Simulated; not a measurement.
# Zr2Pd5C6, PBE: a self-consistent calculation at fixed positions

Program: an electronic-structure code (development build), plane waves with its own PAW datasets. The cell is a crystal's, with a point defect. It was generated, and needn't be a real material.

## Input

Lengths are in Å, energies in eV and positions fractional. Keys for the starting density, mixing and convergence are left out.

```yaml
crystal:
  lattice:
    - [3.631828, -0.03677, 0.009412]
    - [1.890902, -7.326015, 0.044494]
    - [-0.017376, 0.036019, -6.559012]
  atoms:
    - { symbol: Zr, position: [0.97902, 0.983533, 0.754048] }
    - { symbol: Zr, position: [0.985948, 0.025726, 0.259175] }
    - { symbol: Pd, position: [0.182749, 0.649691, 0.452492] }
    - { symbol: Pd, position: [0.822393, 0.347801, 0.948466] }
    - { symbol: Pd, position: [0.819176, 0.348229, 0.553816] }
    - { symbol: Pd, position: [0.189583, 0.650073, 0.054352] }
    - { symbol: Pd, position: [0.655263, 0.681336, 0.75307] }
    - { symbol: C, position: [0.428692, 0.149657, 0.965019] }
    - { symbol: C, position: [0.578925, 0.843106, 0.47502] }
    - { symbol: C, position: [0.57009, 0.84879, 0.026886] }
    - { symbol: C, position: [0.426686, 0.144808, 0.534008] }
    - { symbol: C, position: [0.234244, 0.477416, 0.7302] }
    - { symbol: C, position: [0.732278, 0.520789, 0.240304] }
kpoints:
  mp_grid: { grid: [5, 3, 3], shift: [0.0, 0.0, 0.0] }
magnetization:
  spin_polarized: false
scf:
  occupations: { method: cold, width: 0.0355 }
  lower_state_search: "off"
hamiltonian:
  pseudopotentials: { kind: paw }
  xc: pbe
total_charge: -1
basis:
  ecutwfc: 420
```

## Result

- Free energy: -44709.9919 eV per cell, -3439.2301 eV per atom (its zero depends on the PAW datasets)
- Energy extrapolated to zero smearing: -44709.9916 eV per cell
- Valence electrons: 139
- k-points at the start of the run: 23
- Spin: not polarised

Electrons near each atom are the smooth valence density's integral over a sphere (radii in Å: Zr 1.40, Pd 1.40, C 1.06). The spheres may overlap, only waves up to 11 Å⁻¹ are summed, and the values aren't ionic charges.

| Atom | Electrons |
|---|---|
| Zr 1 | 10.03 |
| Zr 2 | 9.87 |
| Pd 3 | 17.50 |
| Pd 4 | 17.40 |
| Pd 5 | 17.42 |
| Pd 6 | 17.45 |
| Pd 7 | 17.76 |
| C 8 | 3.39 |
| C 9 | 3.47 |
| C 10 | 3.47 |
| C 11 | 3.40 |
| C 12 | 3.45 |
| C 13 | 3.33 |

Long-wave Fourier components of the smooth valence density, as its integral over the cell times exp(-iG·r), in electrons:

| h k l | d, Å | Re | Im |
|---|---|---|---|
| 0 1 0 | 7.306 | -23.6 | 14.3 |
| 0 0 1 | 6.559 | -0.38 | 16.9 |
| 0 1 -1 | 4.907 | -2.61 | 6.08 |
| 0 1 1 | 4.854 | 2.48 | -5.84 |
| 0 2 0 | 3.653 | -10.1 | -11.1 |
| 1 1 0 | 3.541 | 22.9 | -10.5 |
| 1 0 0 | 3.507 | 18.1 | 11.8 |
| 0 0 2 | 3.279 | 18.5 | -0.52 |
| 0 2 -1 | 3.206 | 7.66 | 8.23 |
| 0 2 1 | 3.177 | -8.69 | -7.83 |
| 1 1 -1 | 3.126 | -16.1 | 6.02 |
| 1 1 1 | 3.106 | 16.1 | -8.09 |
| 1 0 -1 | 3.096 | 17.9 | 6.38 |
| 1 0 1 | 3.090 | -19.3 | -5.51 |

This state isn't known to be the ground state.
